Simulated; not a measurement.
# Pb3Ce, r2SCAN: a self-consistent calculation at fixed positions

Program: an electronic-structure code (development build), plane waves with its own PAW datasets. The cell is a known structure type with other elements put in, then strained and with its atoms displaced. It was generated, and needn't be a real material.

## Input

Lengths are in Å, energies in eV and positions fractional. Keys for the starting density, mixing and convergence are left out.

```yaml
crystal:
  lattice:
    - [4.958386, -0.01952, -0.005434]
    - [-0.01952, 4.984428, -0.007569]
    - [-0.005434, -0.007569, 5.105289]
  atoms:
    - { symbol: Pb, position: [0.944553, 0.426235, 0.470051] }
    - { symbol: Pb, position: [0.455621, 0.040551, 0.420459] }
    - { symbol: Pb, position: [0.486861, 0.532422, 0.05569] }
    - { symbol: Ce, position: [0.921934, 0.985447, 0.006426] }
kpoints:
  mp_grid: { grid: [4, 4, 4], shift: [0.5, 0.0, 0.0] }
magnetization:
  spin_polarized: false
scf:
  occupations: { method: fermi_dirac, width: 0.0486 }
  lower_state_search: standard
hamiltonian:
  pseudopotentials: { kind: paw }
  xc: r2scan
basis:
  ecutwfc: 500
```

## Result

- Free energy: -42352.9396 eV per cell, -10588.2349 eV per atom (its zero depends on the PAW datasets)
- Energy extrapolated to zero smearing: -42352.9118 eV per cell
- Valence electrons: 54
- k-points at the start of the run: 32
- Spin: not polarised

Electrons near each atom are the smooth valence density's integral over a sphere (radii in Å: Pb 1.40, Ce 1.40). The spheres may overlap, only waves up to 11 Å⁻¹ are summed, and the values aren't ionic charges.

| Atom | Electrons |
|---|---|
| Pb 1 | 12.09 |
| Pb 2 | 12.13 |
| Pb 3 | 12.10 |
| Ce 4 | 9.29 |

Long-wave Fourier components of the smooth valence density, as its integral over the cell times exp(-iG·r), in electrons:

| h k l | d, Å | Re | Im |
|---|---|---|---|
| 0 0 1 | 5.105 | -1.90 | -11.4 |
| 0 1 0 | 4.984 | -1.80 | -4.66 |
| 1 0 0 | 4.958 | -3.94 | 3.64 |
| 0 1 -1 | 3.572 | -0.94 | 8.00 |
| 0 1 1 | 3.561 | -3.30 | 8.00 |
| 1 0 -1 | 3.561 | -3.18 | -3.97 |
| 1 0 1 | 3.553 | -4.56 | 6.48 |
| 1 -1 0 | 3.529 | -2.61 | 1.29 |
| 1 1 0 | 3.502 | -1.40 | -4.44 |
| 1 -1 1 | 2.904 | 22.2 | 7.79 |
| 1 -1 -1 | 2.902 | 23.7 | 4.26 |
| 1 1 -1 | 2.893 | 22.7 | 5.04 |
| 1 1 1 | 2.883 | 20.1 | 8.53 |
| 0 0 2 | 2.553 | 17.1 | 3.06 |

This state isn't known to be the ground state.
